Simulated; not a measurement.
# Sb3Nb, a composed functional: a self-consistent calculation at fixed positions

Program: an electronic-structure code (development build), plane waves with its own PAW datasets. The cell is a known structure type with other elements put in, at an estimated volume. It was generated, and needn't be a real material.

## Input

Lengths are in Å, energies in eV and positions fractional. Keys for the starting density, mixing and convergence are left out.

```yaml
crystal:
  lattice:
    - [0.0, 4.349974, 0.0]
    - [4.349974, 0.0, 0.0]
    - [2.174987, 2.174987, -4.991575]
  atoms:
    - { symbol: Sb, position: [0.5, 0.5, 0.0] }
    - { symbol: Sb, position: [0.75, 0.25, 0.5] }
    - { symbol: Sb, position: [0.25, 0.75, 0.5] }
    - { symbol: Nb, position: [0.0, 0.0, 0.0] }
kpoints:
  mp_grid: { grid: [3, 3, 2], shift: [0, 0, 0] }
magnetization:
  spin_polarized: false
scf:
  occupations: { method: fermi_dirac }
hamiltonian:
  pseudopotentials: { kind: paw }
  xc:
    exchange: pbe
    correlation: pbe
    exx: { coeff: 0.332, omega: 0.176 }
basis:
  ecutwfc: 420
```

## Result

The hybrid ran on the mesh above. Its free energy and density were then corrected to a 5×5×4 mesh, by adding the change that a PBE run showed between the two meshes.

- Free energy: -24023.4399 eV per cell, -6005.8600 eV per atom (its zero depends on the PAW datasets)
- Valence electrons: 58
- k-points at the start of the run: 8
- Spin: not polarised

Electrons near each atom are the smooth valence density's integral over a sphere (radii in Å: Sb 1.40, Nb 1.40). The spheres may overlap, only waves up to 11 Å⁻¹ are summed, and the values aren't ionic charges.

| Atom | Electrons |
|---|---|
| Sb 1 | 13.13 |
| Sb 2 | 13.04 |
| Sb 3 | 13.04 |
| Nb 4 | 10.98 |

Long-wave Fourier components of the smooth valence density, as its integral over the cell times exp(-iG·r), in electrons:

| h k l | d, Å | Re | Im |
|---|---|---|---|
| 0 0 1 | 4.992 | -2.06 | 0.00 |
| 0 1 0 | 3.988 | -2.14 | 0.00 |
| 0 1 1 | 3.988 | -2.13 | 0.00 |
| 1 0 0 | 3.988 | -2.14 | 0.00 |
| 1 0 1 | 3.988 | -2.13 | 0.00 |
| 1 1 1 | 3.076 | -2.12 | 0.00 |
| 1 -1 0 | 3.076 | -2.17 | 0.00 |
| 0 1 2 | 2.643 | -2.29 | 0.00 |
| 0 1 -1 | 2.643 | -2.29 | 0.00 |
| 1 0 2 | 2.643 | -2.29 | 0.00 |
| 1 0 -1 | 2.643 | -2.29 | 0.00 |
| 1 1 0 | 2.619 | 29.1 | 0.00 |
| 1 1 2 | 2.619 | 29.1 | 0.00 |
| 1 -1 1 | 2.619 | 29.1 | 0.00 |

This state isn't known to be the ground state.
